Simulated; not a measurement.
# In2F6, r2SCAN: a self-consistent calculation at fixed positions

Program: an electronic-structure code (development build), plane waves with its own PAW datasets. The cell matches entry 1535574 of the Crystallography Open Database, at 1.026 times its volume per atom.

## Input

Lengths are in Å, energies in eV and positions fractional. Keys for the starting density, mixing and convergence are left out.

```yaml
crystal:
  lattice:
    - [5.456881, 0.0, 0.0]
    - [-2.72844, 4.7258, 0.0]
    - [-2.72844, 1.575267, 4.833762]
  atoms:
    - { symbol: In, position: [0.0, 0.0, 0.0] }
    - { symbol: In, position: [0.5, 0.5, 0.5] }
    - { symbol: F, position: [0.8584, 0.75, 0.75] }
    - { symbol: F, position: [0.25, 0.3584, 0.75] }
    - { symbol: F, position: [0.6416, 0.1416, 0.75] }
    - { symbol: F, position: [0.1416, 0.25, 0.25] }
    - { symbol: F, position: [0.75, 0.6416, 0.25] }
    - { symbol: F, position: [0.3584, 0.8584, 0.25] }
kpoints:
  mp_grid: { grid: [4, 4, 4], shift: [0.0, 0.0, 0.0] }
magnetization:
  spin_polarized: false
scf:
  occupations: { method: fermi_dirac, width: 0.0488 }
  lower_state_search: "off"
hamiltonian:
  pseudopotentials: { kind: paw }
  xc: r2scan
basis:
  ecutwfc: 500
```

## Result

- Free energy: -16087.1896 eV per cell, -2010.8987 eV per atom (its zero depends on the PAW datasets)
- Energy extrapolated to zero smearing: -16087.1896 eV per cell
- Valence electrons: 68
- k-points at the start of the run: 13
- Spin: not polarised

Electrons near each atom are the smooth valence density's integral over a sphere (radii in Å: In 1.40, F 0.96). The spheres may overlap, only waves up to 11 Å⁻¹ are summed, and the values aren't ionic charges.

| Atom | Electrons |
|---|---|
| In 1 | 11.60 |
| In 2 | 11.60 |
| F 3 | 6.77 |
| F 4 | 6.77 |
| F 5 | 6.77 |
| F 6 | 6.77 |
| F 7 | 6.77 |
| F 8 | 6.77 |

Long-wave Fourier components of the smooth valence density, as its integral over the cell times exp(-iG·r), in electrons:

| h k l | d, Å | Re | Im |
|---|---|---|---|
| 1 0 -1 | 3.959 | 24.7 | 0.00 |
| 1 -1 0 | 3.959 | 24.7 | 0.00 |
| 0 1 1 | 3.959 | 24.7 | 0.00 |
| 0 1 -1 | 2.876 | 8.44 | 0.00 |
| 1 0 1 | 2.876 | 8.44 | 0.00 |
| 1 -1 -2 | 2.876 | 8.44 | 0.00 |
| 1 1 0 | 2.728 | -0.20 | 0.00 |
| 1 -2 -1 | 2.728 | -0.20 | 0.00 |
| 2 -1 -1 | 2.728 | -0.20 | 0.00 |
| 0 0 2 | 2.417 | -16.4 | 0.00 |
| 1 1 1 | 2.376 | -21.2 | 0.00 |
| 1 1 -1 | 2.376 | 21.2 | 0.00 |
| 1 -2 -2 | 2.376 | 21.2 | 0.00 |
| 2 -1 0 | 2.376 | 21.2 | 0.00 |

This state isn't known to be the ground state.
